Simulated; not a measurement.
# V4Fe2F2O6, r2SCAN: a self-consistent calculation at fixed positions

Program: an electronic-structure code (development build), plane waves with its own PAW datasets. The cell is a known structure type with other elements put in, then strained and with its atoms displaced. It was generated, and needn't be a real material.

## Input

Lengths are in Å, energies in eV and positions fractional. Keys for the starting density, mixing and convergence are left out.

```yaml
crystal:
  lattice:
    - [3.338284, -0.048823, -0.001532]
    - [-0.048823, 3.287945, -0.043488]
    - [-0.005222, -0.148183, 11.443315]
  atoms:
    - { symbol: V, position: [0.214598, 0.246275, 0.122352] }
    - { symbol: V, position: [0.746683, 0.748458, 0.879092] }
    - { symbol: V, position: [0.23009, 0.241774, 0.403418] }
    - { symbol: V, position: [0.757912, 0.753353, 0.601267] }
    - { symbol: Fe, position: [0.779681, 0.753007, 0.273371] }
    - { symbol: Fe, position: [0.242941, 0.228426, 0.725597] }
    - { symbol: F, position: [0.746299, 0.741671, 0.063101] }
    - { symbol: F, position: [0.249816, 0.25072, 0.929047] }
    - { symbol: O, position: [0.240602, 0.761389, 0.238957] }
    - { symbol: O, position: [0.730003, 0.243957, 0.245488] }
    - { symbol: O, position: [0.743476, 0.2412, 0.752144] }
    - { symbol: O, position: [0.27126, 0.751566, 0.753932] }
    - { symbol: O, position: [0.752482, 0.764995, 0.419174] }
    - { symbol: O, position: [0.240236, 0.270781, 0.581616] }
kpoints:
  mp_grid: { grid: [5, 6, 2], shift: [0.5, 0.0, 0.0] }
magnetization:
  spin_polarized: false
scf:
  occupations: { method: fermi_dirac }
  lower_state_search: "off"
hamiltonian:
  pseudopotentials: { kind: paw }
  xc: r2scan
basis:
  ecutwfc: 500
```

## Result

- Free energy: -25660.6741 eV per cell, -1832.9053 eV per atom (its zero depends on the PAW datasets)
- Energy extrapolated to zero smearing: -25660.3461 eV per cell
- Valence electrons: 134
- k-points at the start of the run: 32
- Spin: not polarised

Electrons near each atom are the smooth valence density's integral over a sphere (radii in Å: V 1.40, Fe 1.40, F 0.96, O 0.95). The spheres may overlap, only waves up to 11 Å⁻¹ are summed, and the values aren't ionic charges.

| Atom | Electrons |
|---|---|
| V 1 | 12.17 |
| V 2 | 12.11 |
| V 3 | 12.07 |
| V 4 | 12.07 |
| Fe 5 | 19.96 |
| Fe 6 | 20.07 |
| F 7 | 6.75 |
| F 8 | 6.75 |
| O 9 | 6.06 |
| O 10 | 6.04 |
| O 11 | 6.03 |
| O 12 | 6.07 |
| O 13 | 5.85 |
| O 14 | 5.87 |

Long-wave Fourier components of the smooth valence density, as its integral over the cell times exp(-iG·r), in electrons:

| h k l | d, Å | Re | Im |
|---|---|---|---|
| 0 0 1 | 11.440 | -3.87 | 0.55 |
| 0 0 2 | 5.720 | -27.0 | -0.66 |
| 0 0 3 | 3.813 | 5.07 | 0.21 |
| 1 0 0 | 3.337 | 5.25 | 0.10 |
| 0 1 0 | 3.286 | 2.96 | 0.13 |
| 1 0 -1 | 3.205 | -11.0 | 4.11 |
| 1 0 1 | 3.202 | 9.27 | -3.56 |
| 0 1 -1 | 3.180 | -10.9 | 0.19 |
| 0 1 1 | 3.137 | 9.20 | 0.96 |
| 1 0 -2 | 2.884 | 6.27 | 1.27 |
| 0 1 -2 | 2.882 | 4.20 | -0.50 |
| 1 0 2 | 2.881 | -7.90 | -0.80 |
| 0 0 4 | 2.860 | 1.51 | 2.27 |
| 0 1 2 | 2.818 | -9.03 | 0.55 |

This state isn't known to be the ground state.
